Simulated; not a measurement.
# NaZn4As3, PBE: a self-consistent calculation at fixed positions

Program: an electronic-structure code (development build), plane waves with its own PAW datasets. The cell is strained, with displaced atoms. It was generated, and needn't be a real material.

## Input

Lengths are in Å, energies in eV and positions fractional. Keys for the starting density, mixing and convergence are left out.

```yaml
crystal:
  lattice:
    - [2.133576, 3.62936, 0.016778]
    - [-2.149871, 3.638767, -0.051408]
    - [0.184561, -2.475234, 11.215863]
  atoms:
    - { symbol: Na, position: [0.513659, 0.502333, 0.502284] }
    - { symbol: Zn, position: [0.120222, 0.005472, 0.258401] }
    - { symbol: Zn, position: [0.954967, 0.853459, 0.748245] }
    - { symbol: Zn, position: [0.30978, 0.33754, 0.892348] }
    - { symbol: Zn, position: [0.644795, 0.707743, 0.095722] }
    - { symbol: As, position: [0.235532, 0.171171, 0.674034] }
    - { symbol: As, position: [0.766263, 0.832913, 0.322254] }
    - { symbol: As, position: [0.001946, 0.965149, 0.01756] }
kpoints:
  mp_grid: { grid: [5, 5, 2], shift: [0.0, 0.5, 0.0] }
magnetization:
  spin_polarized: false
scf:
  occupations: { method: fermi_dirac }
  lower_state_search: "off"
hamiltonian:
  pseudopotentials: { kind: paw }
  xc: pbe
basis:
  ecutwfc: 420
```

## Result

- Free energy: -29332.1851 eV per cell, -3666.5231 eV per atom (its zero depends on the PAW datasets)
- Energy extrapolated to zero smearing: -29332.1755 eV per cell
- Valence electrons: 102
- k-points at the start of the run: 26
- Spin: not polarised

Electrons near each atom are the smooth valence density's integral over a sphere (radii in Å: Na 1.40, Zn 1.40, As 1.40). The spheres may overlap, only waves up to 11 Å⁻¹ are summed, and the values aren't ionic charges.

| Atom | Electrons |
|---|---|
| Na 1 | 8.22 |
| Zn 2 | 11.37 |
| Zn 3 | 11.19 |
| Zn 4 | 11.15 |
| Zn 5 | 11.23 |
| As 6 | 14.10 |
| As 7 | 14.20 |
| As 8 | 14.12 |

Long-wave Fourier components of the smooth valence density, as its integral over the cell times exp(-iG·r), in electrons:

| h k l | d, Å | Re | Im |
|---|---|---|---|
| 0 0 1 | 11.200 | 10.5 | -0.94 |
| 0 0 2 | 5.600 | -10.1 | -2.11 |
| 0 0 3 | 3.733 | 21.8 | -3.47 |
| 1 0 0 | 3.670 | 13.0 | -4.55 |
| 0 1 0 | 3.661 | 22.5 | 10.5 |
| 0 1 -1 | 3.634 | -13.3 | 10.6 |
| 1 1 -1 | 3.616 | 15.1 | 7.58 |
| 1 0 -1 | 3.580 | -11.0 | -2.69 |
| 1 1 0 | 3.545 | -1.76 | 3.99 |
| 1 0 1 | 3.401 | 29.2 | 0.83 |
| 1 1 -2 | 3.347 | 37.3 | -0.29 |
| 0 1 1 | 3.343 | 25.9 | -2.97 |
| 0 1 -2 | 3.284 | -19.8 | 0.44 |
| 1 0 -2 | 3.199 | -13.2 | 3.95 |

This state isn't known to be the ground state.
